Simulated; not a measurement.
# Th6Ge4, r2SCAN: a self-consistent calculation at fixed positions

Program: an electronic-structure code (development build), plane waves with its own PAW datasets. The cell is strained, with displaced atoms. It was generated, and needn't be a real material.

## Input

Lengths are in Å, energies in eV and positions fractional. Keys for the starting density, mixing and convergence are left out.

```yaml
crystal:
  lattice:
    - [7.955423, -0.286793, -0.079744]
    - [-0.286793, 8.239818, -0.01057]
    - [-0.042064, -0.005575, 4.346388]
  atoms:
    - { symbol: Th, position: [0.012833, 0.989298, 0.995311] }
    - { symbol: Th, position: [0.499635, 0.498266, 0.005159] }
    - { symbol: Th, position: [0.177284, 0.67749, 0.490811] }
    - { symbol: Th, position: [0.326128, 0.180663, 0.502393] }
    - { symbol: Th, position: [0.813267, 0.312197, 0.511664] }
    - { symbol: Th, position: [0.683073, 0.833015, 0.491421] }
    - { symbol: Ge, position: [0.387589, 0.890551, 0.003383] }
    - { symbol: Ge, position: [0.113357, 0.390516, 0.997745] }
    - { symbol: Ge, position: [0.611761, 0.106848, 0.989932] }
    - { symbol: Ge, position: [0.886531, 0.61186, 0.991445] }
kpoints:
  mp_grid: { grid: [3, 3, 4], shift: [0.5, 0.0, 0.5] }
magnetization:
  spin_polarized: false
scf:
  occupations: { method: fermi_dirac }
  lower_state_search: "off"
hamiltonian:
  pseudopotentials: { kind: paw }
  xc: r2scan
basis:
  ecutwfc: 500
```

## Result

- Free energy: -96685.7164 eV per cell, -9668.5716 eV per atom (its zero depends on the PAW datasets)
- Energy extrapolated to zero smearing: -96685.5769 eV per cell
- Valence electrons: 128
- k-points at the start of the run: 18
- Spin: not polarised

Electrons near each atom are the smooth valence density's integral over a sphere (radii in Å: Th 1.40, Ge 1.40). The spheres may overlap, only waves up to 11 Å⁻¹ are summed, and the values aren't ionic charges.

| Atom | Electrons |
|---|---|
| Th 1 | 8.55 |
| Th 2 | 8.52 |
| Th 3 | 8.49 |
| Th 4 | 8.48 |
| Th 5 | 8.46 |
| Th 6 | 8.48 |
| Ge 7 | 13.10 |
| Ge 8 | 13.02 |
| Ge 9 | 13.12 |
| Ge 10 | 13.02 |

Long-wave Fourier components of the smooth valence density, as its integral over the cell times exp(-iG·r), in electrons:

| h k l | d, Å | Re | Im |
|---|---|---|---|
| 0 1 0 | 8.224 | 1.25 | 0.22 |
| 1 0 0 | 7.939 | -0.56 | -0.37 |
| 1 -1 0 | 5.926 | -18.8 | -1.06 |
| 1 1 0 | 5.520 | -18.3 | 2.02 |
| 0 0 1 | 4.346 | 32.9 | 1.11 |
| 0 2 0 | 4.112 | 5.82 | 1.08 |
| 2 0 0 | 3.970 | 3.45 | -0.97 |
| 0 1 -1 | 3.848 | -1.74 | 0.96 |
| 1 0 -1 | 3.844 | 1.34 | -1.48 |
| 0 1 1 | 3.837 | 0.94 | 0.97 |
| 1 0 1 | 3.781 | -1.07 | -0.12 |
| 1 -2 0 | 3.762 | -13.1 | -0.55 |
| 2 -1 0 | 3.679 | 12.3 | -1.14 |
| 1 2 0 | 3.550 | 12.1 | -0.27 |

This state isn't known to be the ground state.
